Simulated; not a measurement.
# Au2Sn2, a composed functional: a self-consistent calculation at fixed positions

Program: an electronic-structure code (development build), plane waves with its own PAW datasets. The cell matches entry 9008883 of the Crystallography Open Database, at 1.011 times its volume per atom.

## Input

Lengths are in Å, energies in eV and positions fractional. Keys for the starting density, mixing and convergence are left out.

```yaml
crystal:
  lattice:
    - [2.164826, 3.749584, 0.0]
    - [-2.164826, 3.749584, 0.0]
    - [0.0, 0.0, 5.531998]
  atoms:
    - { symbol: Au, position: [0.0, 0.0, 0.0] }
    - { symbol: Au, position: [0.0, 0.0, 0.5] }
    - { symbol: Sn, position: [0.33333, 0.33334, 0.25] }
    - { symbol: Sn, position: [0.66666, 0.66667, 0.75] }
kpoints:
  mp_grid: { grid: [5, 5, 3], shift: [0.0, 0.0, 0.0] }
magnetization:
  spin_polarized: false
scf:
  occupations: { method: fermi_dirac, width: 0.0274 }
  lower_state_search: "off"
hamiltonian:
  pseudopotentials: { kind: paw }
  xc: { exchange: { b88: 0.9, rpw86: 0.1 }, correlation: lyp }
basis:
  ecutwfc: 420
```

## Result

- Free energy: -38446.9940 eV per cell, -9611.7485 eV per atom (its zero depends on the PAW datasets)
- Energy extrapolated to zero smearing: -38446.9933 eV per cell
- Valence electrons: 66
- k-points at the start of the run: 10
- Spin: not polarised

Electrons near each atom are the smooth valence density's integral over a sphere (radii in Å: Au 1.40, Sn 1.40). The spheres may overlap, only waves up to 11 Å⁻¹ are summed, and the values aren't ionic charges.

| Atom | Electrons |
|---|---|
| Au 1 | 18.00 |
| Au 2 | 18.00 |
| Sn 3 | 12.26 |
| Sn 4 | 12.26 |

Long-wave Fourier components of the smooth valence density, as its integral over the cell times exp(-iG·r), in electrons:

| h k l | d, Å | Re | Im |
|---|---|---|---|
| 1 0 0 | 3.750 | 18.0 | 0.00 |
| 0 1 0 | 3.750 | 18.0 | 0.00 |
| 1 1 0 | 3.750 | 18.0 | 0.00 |
| 0 1 1 | 3.104 | -14.5 | 0.00 |
| 0 1 -1 | 3.104 | 14.5 | 0.00 |
| 1 0 1 | 3.104 | -14.5 | 0.00 |
| 1 0 -1 | 3.104 | 14.5 | 0.00 |
| 1 1 1 | 3.104 | 14.5 | 0.00 |
| 1 1 -1 | 3.104 | -14.5 | 0.00 |
| 0 0 2 | 2.766 | 6.61 | 0.00 |
| 1 0 2 | 2.226 | 22.6 | 0.00 |
| 1 0 -2 | 2.226 | 22.6 | 0.00 |
| 0 1 2 | 2.226 | 22.6 | 0.00 |
| 0 1 -2 | 2.226 | 22.6 | 0.00 |

This state isn't known to be the ground state.
